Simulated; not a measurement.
# Bi2Cl2Fe4H4, PBE: a self-consistent calculation at fixed positions

Program: an electronic-structure code (development build), plane waves with its own PAW datasets. The cell is a known structure type with other elements put in, then strained and with its atoms displaced. It was generated, and needn't be a real material.

## Input

Lengths are in Å, energies in eV and positions fractional. Keys for the starting density, mixing and convergence are left out.

```yaml
crystal:
  lattice:
    - [6.521199, -0.015826, -0.127965]
    - [-0.009541, 3.857523, -0.019006]
    - [-2.576431, -0.026074, 6.573957]
  atoms:
    - { symbol: Bi, position: [0.309152, 0.244947, 0.125788] }
    - { symbol: Bi, position: [0.693999, 0.753525, 0.87707] }
    - { symbol: Cl, position: [0.254342, 0.79874, 0.452185] }
    - { symbol: Cl, position: [0.750952, 0.240296, 0.572182] }
    - { symbol: Fe, position: [0.107014, 0.791645, 0.909663] }
    - { symbol: Fe, position: [0.916835, 0.242376, 0.090187] }
    - { symbol: H, position: [0.128626, 0.732584, 0.768193] }
    - { symbol: H, position: [0.880075, 0.242075, 0.23141] }
    - { symbol: Fe, position: [0.553339, 0.757799, 0.163117] }
    - { symbol: Fe, position: [0.460586, 0.252753, 0.851898] }
    - { symbol: H, position: [0.689294, 0.746414, 0.319746] }
    - { symbol: H, position: [0.327007, 0.249114, 0.695511] }
kpoints:
  mp_grid: { grid: [3, 5, 3], shift: [0.5, 0.5, 0.5] }
magnetization:
  spin_polarized: false
scf:
  occupations: { method: fermi_dirac, width: 0.0113 }
  lower_state_search: "off"
hamiltonian:
  pseudopotentials: { kind: paw }
  xc: pbe
basis:
  ecutwfc: 420
```

## Result

- Free energy: -44918.9066 eV per cell, -3743.2422 eV per atom (its zero depends on the PAW datasets)
- Energy extrapolated to zero smearing: -44918.9024 eV per cell
- Valence electrons: 112
- k-points at the start of the run: 23
- Spin: not polarised

Electrons near each atom are the smooth valence density's integral over a sphere (radii in Å: Bi 1.40, Cl 1.28, Fe 1.40, H 0.66). The spheres may overlap, only waves up to 11 Å⁻¹ are summed, and the values aren't ionic charges.

| Atom | Electrons |
|---|---|
| Bi 1 | 13.34 |
| Bi 2 | 13.27 |
| Cl 3 | 6.09 |
| Cl 4 | 6.10 |
| Fe 5 | 16.36 |
| Fe 6 | 16.33 |
| H 7 | 1.31 |
| H 8 | 1.22 |
| Fe 9 | 16.40 |
| Fe 10 | 16.49 |
| H 11 | 1.19 |
| H 12 | 1.21 |

Long-wave Fourier components of the smooth valence density, as its integral over the cell times exp(-iG·r), in electrons:

| h k l | d, Å | Re | Im |
|---|---|---|---|
| 0 0 1 | 6.522 | 47.7 | -0.04 |
| 1 0 0 | 6.025 | -12.2 | -0.51 |
| 1 0 -1 | 5.629 | 0.86 | -0.64 |
| 0 1 0 | 3.857 | 6.50 | -0.67 |
| 1 0 1 | 3.765 | -0.15 | -0.78 |
| 1 0 -2 | 3.480 | 9.63 | -0.13 |
| 0 1 -1 | 3.335 | 4.49 | -1.59 |
| 0 1 1 | 3.306 | 0.17 | -1.04 |
| 0 0 2 | 3.261 | 4.83 | 0.09 |
| 1 -1 0 | 3.261 | 4.66 | -1.43 |
| 2 0 -1 | 3.249 | 7.50 | 0.30 |
| 1 1 0 | 3.236 | 0.07 | -3.28 |
| 1 1 -1 | 3.183 | 18.1 | -4.19 |
| 1 -1 -1 | 3.181 | -14.7 | 0.22 |

This state isn't known to be the ground state.
